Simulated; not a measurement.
# Cu2As2Na4, a composed functional: a self-consistent calculation at fixed positions

Program: an electronic-structure code (development build), plane waves with its own PAW datasets. The cell is a known structure type with other elements put in, at an estimated volume. It was generated, and needn't be a real material.

## Input

Lengths are in Å, energies in eV and positions fractional. Keys for the starting density, mixing and convergence are left out.

```yaml
crystal:
  lattice:
    - [4.418707, 3.55739, 0.0]
    - [4.418707, -3.55739, 0.0]
    - [0.0, 0.0, -5.40234]
  atoms:
    - { symbol: Cu, position: [0.5, 0.5, 0.0] }
    - { symbol: Cu, position: [0.5, 0.5, 0.5] }
    - { symbol: As, position: [0.2405, 0.7595, 0.75] }
    - { symbol: As, position: [0.7595, 0.2405, 0.25] }
    - { symbol: Na, position: [0.6861, 0.9685, 0.75] }
    - { symbol: Na, position: [0.3139, 0.0315, 0.25] }
    - { symbol: Na, position: [0.9685, 0.6861, 0.25] }
    - { symbol: Na, position: [0.0315, 0.3139, 0.75] }
kpoints:
  mp_grid: { grid: [2, 2, 2], shift: [0, 0, 0] }
magnetization:
  spin_polarized: false
scf:
  occupations: { method: gaussian, width: 0.0463 }
hamiltonian:
  pseudopotentials: { kind: paw }
  xc: { exchange: pbesol, correlation: pbesol, exx: { coeff: 0.287 } }
basis:
  ecutwfc: 420
```

## Result

The hybrid ran on the mesh above. Its free energy and density were then corrected to a 3×3×4 mesh, by adding the change that a PBEsol run showed between the two meshes.

- Free energy: -28778.7892 eV per cell, -3597.3487 eV per atom (its zero depends on the PAW datasets)
- Valence electrons: 104
- k-points at the start of the run: 6
- Spin: not polarised

Electrons near each atom are the smooth valence density's integral over a sphere (radii in Å: Cu 1.40, As 1.40, Na 1.40). The spheres may overlap, only waves up to 11 Å⁻¹ are summed, and the values aren't ionic charges.

| Atom | Electrons |
|---|---|
| Cu 1 | 18.69 |
| Cu 2 | 18.69 |
| As 3 | 14.22 |
| As 4 | 14.22 |
| Na 5 | 8.25 |
| Na 6 | 8.25 |
| Na 7 | 8.25 |
| Na 8 | 8.25 |

Long-wave Fourier components of the smooth valence density, as its integral over the cell times exp(-iG·r), in electrons:

| h k l | d, Å | Re | Im |
|---|---|---|---|
| 0 1 0 | 5.542 | -23.9 | 0.00 |
| 1 0 0 | 5.542 | -23.9 | 0.00 |
| 1 1 0 | 4.419 | 41.1 | 0.00 |
| 0 1 1 | 3.869 | -12.9 | 0.00 |
| 0 1 -1 | 3.869 | 12.9 | 0.00 |
| 1 0 1 | 3.869 | 12.9 | 0.00 |
| 1 0 -1 | 3.869 | -12.9 | 0.00 |
| 1 -1 0 | 3.557 | 3.13 | 0.00 |
| 1 -1 1 | 2.971 | -23.5 | 0.00 |
| 1 -1 -1 | 2.971 | 23.5 | 0.00 |
| 0 2 0 | 2.771 | 12.3 | 0.00 |
| 2 0 0 | 2.771 | 12.3 | 0.00 |
| 1 2 0 | 2.722 | -42.7 | 0.00 |
| 2 1 0 | 2.722 | -42.7 | 0.00 |

This state isn't known to be the ground state.
